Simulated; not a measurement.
# Nd2Co2AlCI2O6K2, PBE: a self-consistent calculation at fixed positions

Program: an electronic-structure code (development build), plane waves with its own PAW datasets. The cell is a stack of two films. It was generated, and needn't be a real material.

## Input

Lengths are in Å, energies in eV and positions fractional. Keys for the starting density, mixing and convergence are left out.

```yaml
crystal:
  lattice:
    - [5.256651, -0.056865, 0.018956]
    - [0.835623, -4.257388, -0.013072]
    - [0.05279, 0.054377, 14.540399]
  atoms:
    - { symbol: Nd, position: [0.735784, 0.48064, 0.034669] }
    - { symbol: Nd, position: [0.894929, 0.909688, 0.255765] }
    - { symbol: Co, position: [0.187365, 0.761986, 0.06745] }
    - { symbol: Co, position: [0.483014, 0.600813, 0.22495] }
    - { symbol: Al, position: [0.340884, 0.170284, 0.156125] }
    - { symbol: C, position: [0.644533, 0.546415, 0.33298] }
    - { symbol: I, position: [0.548102, 0.310631, 0.43966] }
    - { symbol: I, position: [0.566353, 0.386817, 0.732892] }
    - { symbol: O, position: [0.164942, 0.38953, 0.448259] }
    - { symbol: O, position: [0.163481, 0.39443, 0.746483] }
    - { symbol: O, position: [0.585672, 0.403135, 0.610275] }
    - { symbol: O, position: [0.607882, 0.393506, 0.909304] }
    - { symbol: O, position: [0.58854, 0.944902, 0.455506] }
    - { symbol: O, position: [0.615195, 0.974941, 0.731551] }
    - { symbol: K, position: [0.054958, 0.850766, 0.579643] }
    - { symbol: K, position: [0.076201, 0.840155, 0.892229] }
kpoints:
  mp_grid: { grid: [4, 4, 2], shift: [0.0, 0.0, 0.0] }
magnetization:
  spin_polarized: false
scf:
  occupations: { method: fermi_dirac }
  lower_state_search: "off"
hamiltonian:
  pseudopotentials: { kind: paw }
  xc: pbe
basis:
  ecutwfc: 420
```

## Result

- Free energy: -47192.4512 eV per cell, -2949.5282 eV per atom (its zero depends on the PAW datasets)
- Energy extrapolated to zero smearing: -47191.8257 eV per cell
- Valence electrons: 157
- k-points at the start of the run: 20
- Spin: not polarised

Electrons near each atom are the smooth valence density's integral over a sphere (radii in Å: Nd 1.40, Co 1.39, Al 1.40, C 1.06, I 1.40, O 0.95, K 1.40). The spheres may overlap, only waves up to 11 Å⁻¹ are summed, and the values aren't ionic charges.

| Atom | Electrons |
|---|---|
| Nd 1 | 11.75 |
| Nd 2 | 11.49 |
| Co 3 | 16.44 |
| Co 4 | 17.02 |
| Al 5 | 2.11 |
| C 6 | 3.88 |
| I 7 | 16.49 |
| I 8 | 15.87 |
| O 9 | 5.56 |
| O 10 | 5.48 |
| O 11 | 5.75 |
| O 12 | 5.59 |
| O 13 | 6.03 |
| O 14 | 5.78 |
| K 15 | 7.80 |
| K 16 | 7.89 |

Long-wave Fourier components of the smooth valence density, as its integral over the cell times exp(-iG·r), in electrons:

| h k l | d, Å | Re | Im |
|---|---|---|---|
| 0 0 1 | 14.540 | 0.44 | -10.2 |
| 0 0 2 | 7.270 | -4.75 | -7.49 |
| 1 0 0 | 5.147 | -29.8 | 9.42 |
| 1 0 1 | 4.865 | 14.8 | -7.29 |
| 0 0 3 | 4.847 | 0.64 | -18.1 |
| 1 0 -1 | 4.839 | 18.4 | -8.64 |
| 0 1 0 | 4.248 | -27.9 | 7.29 |
| 1 0 2 | 4.218 | 5.44 | -12.3 |
| 1 0 -2 | 4.184 | 23.6 | -3.39 |
| 0 1 -1 | 4.086 | -26.9 | 24.2 |
| 0 1 1 | 4.069 | 17.2 | 24.0 |
| 0 1 -2 | 3.680 | -12.9 | -3.84 |
| 1 1 0 | 3.662 | 49.0 | 20.3 |
| 0 1 2 | 3.656 | 20.5 | 0.84 |

This state isn't known to be the ground state.
